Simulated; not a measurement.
# Ga5Y6Ni5, PBE: a self-consistent calculation at fixed positions

Program: an electronic-structure code (development build), plane waves with its own PAW datasets. The system is an isolated atom, molecule or cluster in a periodic box.

## Input

Lengths are in Å, energies in eV and positions fractional. Keys for the starting density, mixing and convergence are left out.

```yaml
crystal:
  lattice:
    - [17.744444, 0.0, 0.0]
    - [0.0, 17.744444, 0.0]
    - [0.0, 0.0, 17.744444]
  atoms:
    - { symbol: Ga, position: [0.5, 0.5, 0.5] }
    - { symbol: "Y", position: [0.388007499, 0.539233974, 0.609835608] }
    - { symbol: "Y", position: [0.611992501, 0.539233974, 0.609835608] }
    - { symbol: Ni, position: [0.388007499, 0.692355456, 0.609835608], spin: 2 }
    - { symbol: Ni, position: [0.5, 0.419897303, 0.609835608], spin: 2 }
    - { symbol: Ga, position: [0.276014999, 0.5, 0.5] }
    - { symbol: Ni, position: [0.611992501, 0.692355456, 0.609835608], spin: 2 }
    - { symbol: "Y", position: [0.388007499, 0.617701922, 0.43036566] }
    - { symbol: Ni, position: [0.388007499, 0.46458044, 0.43036566], spin: 2 }
    - { symbol: Ga, position: [0.723985001, 0.5, 0.5] }
    - { symbol: "Y", position: [0.611992501, 0.617701922, 0.43036566] }
    - { symbol: Ni, position: [0.611992501, 0.46458044, 0.43036566], spin: 2 }
    - { symbol: Ga, position: [0.5, 0.656935896, 0.540201268] }
    - { symbol: "Y", position: [0.5, 0.345243769, 0.43036566] }
    - { symbol: Ga, position: [0.611992501, 0.384477743, 0.540201268] }
    - { symbol: "Y", position: [0.5, 0.266775821, 0.609835608] }
kpoints:
  mp_grid: { grid: [1, 1, 1], shift: [0.0, 0.0, 0.0] }
magnetization:
  spin_polarized: true
scf:
  occupations: { method: fermi_dirac }
hamiltonian:
  pseudopotentials: { kind: paw }
  xc: pbe
basis:
  ecutwfc: 420
```

## Result

- Free energy: -71190.7880 eV per cell, -4449.4243 eV per atom (its zero depends on the PAW datasets)
- Energy extrapolated to zero smearing: -71190.4432 eV per cell
- Valence electrons: 221
- k-points at the start of the run: 1
- Spin: collinear, with every site's spin moment under 0.01 μB

Electrons near each atom are the smooth valence density's integral over a sphere (radii in Å: Ga 1.40, Y 1.40, Ni 1.38). The spheres may overlap, only waves up to 11 Å⁻¹ are summed, and the values aren't ionic charges.

| Atom | Electrons |
|---|---|
| Ga 1 | 12.30 |
| Y 2 | 8.85 |
| Y 3 | 8.88 |
| Ni 4 | 17.22 |
| Ni 5 | 17.53 |
| Ga 6 | 11.80 |
| Ni 7 | 17.23 |
| Y 8 | 8.82 |
| Ni 9 | 17.43 |
| Ga 10 | 11.83 |
| Y 11 | 8.83 |
| Ni 12 | 17.57 |
| Ga 13 | 12.13 |
| Y 14 | 8.80 |
| Ga 15 | 12.04 |
| Y 16 | 8.76 |

Long-wave Fourier components of the smooth valence density, as its integral over the cell times exp(-iG·r), in electrons:

| h k l | d, Å | Re | Im |
|---|---|---|---|
| 0 0 1 | 17.744 | -191 | 32.3 |
| 0 1 0 | 17.744 | -162 | 19.1 |
| 1 0 0 | 17.744 | -166 | 8.33 |
| 0 1 1 | 12.547 | 129 | -26.6 |
| 0 1 -1 | 12.547 | 157 | -2.90 |
| 1 0 1 | 12.547 | 139 | -36.2 |
| 1 0 -1 | 12.547 | 143 | 20.3 |
| 1 1 0 | 12.547 | 122 | -16.7 |
| 1 -1 0 | 12.547 | 111 | 4.46 |
| 1 1 1 | 10.245 | -95.3 | 27.0 |
| 1 1 -1 | 10.245 | -117 | 1.68 |
| 1 -1 1 | 10.245 | -103 | 7.36 |
| 1 -1 -1 | 10.245 | -87.9 | -12.5 |
| 0 0 2 | 8.872 | 116 | -43.0 |

This state isn't known to be the ground state.
